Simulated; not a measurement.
# RbScLi2, r2SCAN: a self-consistent calculation at fixed positions

Program: an electronic-structure code (development build), plane waves with its own PAW datasets. The cell is a known structure type with other elements put in, then strained and with its atoms displaced. It was generated, and needn't be a real material.

## Input

Lengths are in Å, energies in eV and positions fractional. Keys for the starting density, mixing and convergence are left out.

```yaml
crystal:
  lattice:
    - [1.815215, 3.115183, -0.119778]
    - [-1.913566, 3.171966, -0.140573]
    - [0.073788, -2.39211, 7.354468]
  atoms:
    - { symbol: Rb, position: [0.961659, 0.058368, 0.001717] }
    - { symbol: Sc, position: [0.482718, 0.4592, 0.479961] }
    - { symbol: Li, position: [0.222362, 0.286636, 0.676796] }
    - { symbol: Li, position: [0.793653, 0.762651, 0.320548] }
kpoints:
  mp_grid: { grid: [6, 6, 3], shift: [0.0, 0.0, 0.5] }
magnetization:
  spin_polarized: false
scf:
  occupations: { method: fermi_dirac }
  lower_state_search: "off"
hamiltonian:
  pseudopotentials: { kind: paw }
  xc: r2scan
basis:
  ecutwfc: 500
```

## Result

- Free energy: -5824.6942 eV per cell, -1456.1736 eV per atom (its zero depends on the PAW datasets)
- Energy extrapolated to zero smearing: -5824.6285 eV per cell
- Valence electrons: 26
- k-points at the start of the run: 56
- Spin: not polarised

Electrons near each atom are the smooth valence density's integral over a sphere (radii in Å: Rb 1.40, Sc 1.40, Li 1.40). The spheres may overlap, only waves up to 11 Å⁻¹ are summed, and the values aren't ionic charges.

| Atom | Electrons |
|---|---|
| Rb 1 | 7.54 |
| Sc 2 | 9.57 |
| Li 3 | 2.83 |
| Li 4 | 2.97 |

Long-wave Fourier components of the smooth valence density, as its integral over the cell times exp(-iG·r), in electrons:

| h k l | d, Å | Re | Im |
|---|---|---|---|
| 0 0 1 | 7.249 | -4.55 | -1.34 |
| 0 0 2 | 3.624 | 9.43 | 1.62 |
| 0 1 0 | 3.188 | -2.36 | -3.20 |
| 0 1 -1 | 3.155 | 7.48 | -0.20 |
| 1 1 -1 | 3.139 | -0.85 | -2.24 |
| 1 0 0 | 3.115 | -1.26 | 0.30 |
| 1 0 -1 | 3.064 | 6.99 | 1.14 |
| 1 1 0 | 2.948 | 6.46 | 2.36 |
| 1 1 -2 | 2.817 | 11.9 | -0.28 |
| 0 1 1 | 2.728 | 11.7 | 0.36 |
| 1 0 1 | 2.695 | 11.4 | 2.06 |
| 0 1 -2 | 2.667 | 0.45 | -1.71 |
| 1 0 -2 | 2.599 | -0.03 | 1.53 |
| 1 1 1 | 2.450 | 0.23 | -3.21 |

This state isn't known to be the ground state.
